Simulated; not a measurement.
# Pb6Ho2, r2SCAN: a self-consistent calculation at fixed positions

Program: an electronic-structure code (development build), plane waves with its own PAW datasets. The cell matches entry 1538903 of the Crystallography Open Database, at 0.964 times its volume per atom.

## Input

Lengths are in Å, energies in eV and positions fractional. Keys for the starting density, mixing and convergence are left out.

```yaml
crystal:
  lattice:
    - [4.74173629, 0.0, 4.74173629]
    - [0.0, 4.74173629, 0.0]
    - [4.74173629, 0.0, -4.74173629]
  atoms:
    - { symbol: Pb, position: [0.25, 0.5, 0.75] }
    - { symbol: Pb, position: [0.75, 0.5, 0.25] }
    - { symbol: Pb, position: [0.0, 0.0, 0.5] }
    - { symbol: Pb, position: [0.5, 0.0, 0.0] }
    - { symbol: Pb, position: [0.25, 0.5, 0.25] }
    - { symbol: Pb, position: [0.75, 0.5, 0.75] }
    - { symbol: Ho, position: [0.0, 0.0, 0.0], spin: 4.0 }
    - { symbol: Ho, position: [0.5, 0.0, 0.5], spin: 4.0 }
kpoints:
  mp_grid: { grid: [3, 4, 3], shift: [0.0, 0.5, 0.0] }
magnetization:
  spin_polarized: true
scf:
  occupations: { method: gaussian, width: 0.0197 }
hamiltonian:
  pseudopotentials: { kind: paw }
  xc: r2scan
basis:
  ecutwfc: 500
```

## Result

- Free energy: -94192.3909 eV per cell, -11774.0489 eV per atom (its zero depends on the PAW datasets)
- Energy extrapolated to zero smearing: -94192.3894 eV per cell
- Valence electrons: 126
- k-points at the start of the run: 18 (the crystal's symmetry wasn't imposed)
- Spin: collinear
- Total spin moment of the cell: about 6.9 μB

Electrons near each atom are the smooth valence density's integral over a sphere (radii in Å: Pb 1.40, Ho 1.40). The spheres may overlap, only waves up to 11 Å⁻¹ are summed, and the values aren't ionic charges. The spin moments are the program's own, from other spheres that don't overlap.

| Atom | Electrons | Spin moment, μB |
|---|---|---|
| Pb 1 | 12.12 | -0.03 |
| Pb 2 | 12.12 | -0.03 |
| Pb 3 | 12.12 | -0.02 |
| Pb 4 | 12.12 | -0.02 |
| Pb 5 | 12.12 | -0.01 |
| Pb 6 | 12.12 | -0.01 |
| Ho 7 | 18.85 | 3.54 |
| Ho 8 | 18.85 | 3.54 |

Long-wave Fourier components of the smooth valence density, as its integral over the cell times exp(-iG·r), in electrons:

| h k l | d, Å | Re | Im |
|---|---|---|---|
| 0 1 0 | 4.742 | 12.9 | 0.00 |
| 1 0 1 | 4.742 | 12.9 | 0.00 |
| 1 0 -1 | 4.742 | 12.9 | 0.00 |
| 0 0 2 | 3.353 | 12.1 | 0.00 |
| 1 1 1 | 3.353 | 12.1 | 0.00 |
| 1 1 -1 | 3.353 | 12.1 | 0.00 |
| 1 -1 1 | 3.353 | 12.1 | 0.00 |
| 1 -1 -1 | 3.353 | 12.1 | 0.00 |
| 2 0 0 | 3.353 | 12.1 | 0.00 |
| 0 1 2 | 2.738 | 65.8 | 0.00 |
| 0 1 -2 | 2.738 | 65.8 | 0.00 |
| 2 1 0 | 2.738 | 65.8 | 0.00 |
| 2 -1 0 | 2.738 | 65.8 | 0.00 |
| 0 2 0 | 2.371 | 56.0 | 0.00 |

A later search on this cell and these settings reached a state 1.0 meV per atom lower, so the state above isn't the ground state. An open f shell has many self-consistent states, and a run often ends in a higher one.
